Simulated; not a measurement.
# P2Tl2O8, PBE: a self-consistent calculation at fixed positions

Program: an electronic-structure code (development build), plane waves with its own PAW datasets. The cell is a slab in vacuum. It was generated, and needn't be a real material.

## Input

Lengths are in Å, energies in eV and positions fractional. Keys for the starting density, mixing and convergence are left out.

```yaml
crystal:
  lattice:
    - [7.087171, 0.0, 0.0]
    - [-0.020694, 4.833338, 0.0]
    - [0.0, 0.0, 20.562798]
  atoms:
    - { symbol: P, position: [0.745691, 0.090728, 0.5611054] }
    - { symbol: P, position: [0.246789, 0.471738, 0.50018141] }
    - { symbol: Tl, position: [0.983254, 0.974316, 0.42008778] }
    - { symbol: Tl, position: [0.497544, 0.913918, 0.41336787] }
    - { symbol: O, position: [0.740867, 0.345115, 0.58413638] }
    - { symbol: O, position: [0.258751, 0.190137, 0.47367872] }
    - { symbol: O, position: [0.239815, 0.440277, 0.57282353] }
    - { symbol: O, position: [0.756873, 0.064785, 0.47869035] }
    - { symbol: O, position: [0.922885, 0.904975, 0.58663213] }
    - { symbol: O, position: [0.4384, 0.626085, 0.4636443] }
    - { symbol: O, position: [0.066584, 0.586084, 0.47380835] }
    - { symbol: O, position: [0.558032, 0.946023, 0.57629822] }
kpoints:
  mp_grid: { grid: [3, 4, 1], shift: [0.0, 0.5, 0.0] }
magnetization:
  spin_polarized: false
scf:
  occupations: { method: cold, width: 0.2122 }
  lower_state_search: "off"
hamiltonian:
  pseudopotentials: { kind: paw }
  xc: pbe
efield:
  axis: 3
  dipole_correction: true
basis:
  ecutwfc: 420
```

## Result

- Free energy: -28927.3653 eV per cell, -2410.6138 eV per atom (its zero depends on the PAW datasets)
- Energy extrapolated to zero smearing: -28927.3655 eV per cell
- Valence electrons: 84
- k-points at the start of the run: 6
- Spin: not polarised

Electrons near each atom are the smooth valence density's integral over a sphere (radii in Å: P 1.39, Tl 1.40, O 0.95). The spheres may overlap, only waves up to 11 Å⁻¹ are summed, and the values aren't ionic charges.

| Atom | Electrons |
|---|---|
| P 1 | 9.94 |
| P 2 | 9.76 |
| Tl 3 | 11.28 |
| Tl 4 | 11.66 |
| O 5 | 6.00 |
| O 6 | 5.90 |
| O 7 | 5.70 |
| O 8 | 5.75 |
| O 9 | 5.51 |
| O 10 | 5.88 |
| O 11 | 5.87 |
| O 12 | 5.64 |

Long-wave Fourier components of the smooth valence density, as its integral over the cell times exp(-iG·r), in electrons:

| h k l | d, Å | Re | Im |
|---|---|---|---|
| 0 0 1 | 20.563 | -75.9 | -3.35 |
| 0 0 2 | 10.281 | 54.3 | 5.87 |
| 1 0 0 | 7.087 | -0.47 | 1.16 |
| 0 0 3 | 6.854 | -26.5 | -7.41 |
| 1 0 1 | 6.700 | -4.34 | 0.82 |
| 1 0 -1 | 6.700 | 4.88 | -0.97 |
| 1 0 2 | 5.835 | 8.21 | -3.91 |
| 1 0 -2 | 5.835 | -7.73 | -1.55 |
| 0 0 4 | 5.141 | 0.69 | 8.57 |
| 1 0 3 | 4.927 | -10.1 | 6.69 |
| 1 0 -3 | 4.927 | 8.43 | 5.46 |
| 0 1 0 | 4.833 | 17.5 | 2.22 |
| 0 1 1 | 4.705 | -9.71 | -8.08 |
| 0 1 -1 | 4.705 | -19.3 | 5.02 |

This state isn't known to be the ground state.
